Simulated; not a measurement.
# Ho2Cs2Se6Zn2, r2SCAN: a self-consistent calculation at fixed positions

Program: an electronic-structure code (development build), plane waves with its own PAW datasets. The cell is a slab in vacuum. It was generated, and needn't be a real material.

## Input

Lengths are in Å, energies in eV and positions fractional. Keys for the starting density, mixing and convergence are left out.

```yaml
crystal:
  lattice:
    - [4.252399, 0.0, 0.0]
    - [0.138095, -11.157917, 0.0]
    - [0.0, 0.0, 24.33991535]
  atoms:
    - { symbol: Ho, position: [0.112693, 0.998812, 0.39493709] }
    - { symbol: Ho, position: [0.089935, 0.502221, 0.39613028] }
    - { symbol: Cs, position: [0.135565, 0.757796, 0.56866759] }
    - { symbol: Cs, position: [0.591212, 0.261217, 0.56105392] }
    - { symbol: Se, position: [0.599052, 0.953384, 0.48311478] }
    - { symbol: Se, position: [0.129254, 0.439997, 0.65077939] }
    - { symbol: Se, position: [0.095467, 0.043727, 0.64602419] }
    - { symbol: Se, position: [0.603549, 0.563982, 0.48013671] }
    - { symbol: Se, position: [0.117427, 0.754338, 0.34922061] }
    - { symbol: Se, position: [0.076436, 0.265516, 0.42812288] }
    - { symbol: Zn, position: [0.628533, 0.742002, 0.42436811] }
    - { symbol: Zn, position: [0.595271, 0.258731, 0.37178934] }
kpoints:
  mp_grid: { grid: [4, 2, 1], shift: [0.0, 0.5, 0.0] }
magnetization:
  spin_polarized: false
scf:
  occupations: { method: fermi_dirac, width: 0.0478 }
  lower_state_search: standard
hamiltonian:
  pseudopotentials: { kind: paw }
  xc: r2scan
efield:
  axis: 3
  dipole_correction: true
basis:
  ecutwfc: 500
```

## Result

- Free energy: -73555.0685 eV per cell, -6129.5890 eV per atom (its zero depends on the PAW datasets)
- Energy extrapolated to zero smearing: -73554.8352 eV per cell
- Valence electrons: 180
- k-points at the start of the run: 4
- Spin: not polarised

Electrons near each atom are the smooth valence density's integral over a sphere (radii in Å: Ho 1.40, Cs 1.40, Se 1.40, Zn 1.40). The spheres may overlap, only waves up to 11 Å⁻¹ are summed, and the values aren't ionic charges.

| Atom | Electrons |
|---|---|
| Ho 1 | 18.76 |
| Ho 2 | 18.81 |
| Cs 3 | 6.69 |
| Cs 4 | 6.67 |
| Se 5 | 14.93 |
| Se 6 | 14.61 |
| Se 7 | 14.60 |
| Se 8 | 15.04 |
| Se 9 | 14.96 |
| Se 10 | 15.12 |
| Zn 11 | 11.03 |
| Zn 12 | 11.08 |

Long-wave Fourier components of the smooth valence density, as its integral over the cell times exp(-iG·r), in electrons:

| h k l | d, Å | Re | Im |
|---|---|---|---|
| 0 0 1 | 24.340 | -142 | -30.3 |
| 0 0 2 | 12.170 | 53.9 | 52.5 |
| 0 1 0 | 11.158 | -1.37 | 1.10 |
| 0 1 1 | 10.143 | 13.0 | -0.95 |
| 0 1 -1 | 10.143 | -11.0 | -3.40 |
| 0 1 2 | 8.224 | -12.5 | 2.52 |
| 0 1 -2 | 8.224 | 11.7 | 8.12 |
| 0 0 3 | 8.113 | 27.7 | -59.6 |
| 0 1 3 | 6.562 | 0.27 | -5.66 |
| 0 1 -3 | 6.562 | -0.22 | -13.9 |
| 0 0 4 | 6.085 | -59.5 | 48.6 |
| 0 2 0 | 5.579 | 18.2 | 4.86 |
| 0 2 1 | 5.438 | -15.4 | 16.4 |
| 0 2 -1 | 5.438 | -13.5 | -22.0 |

This state isn't known to be the ground state.
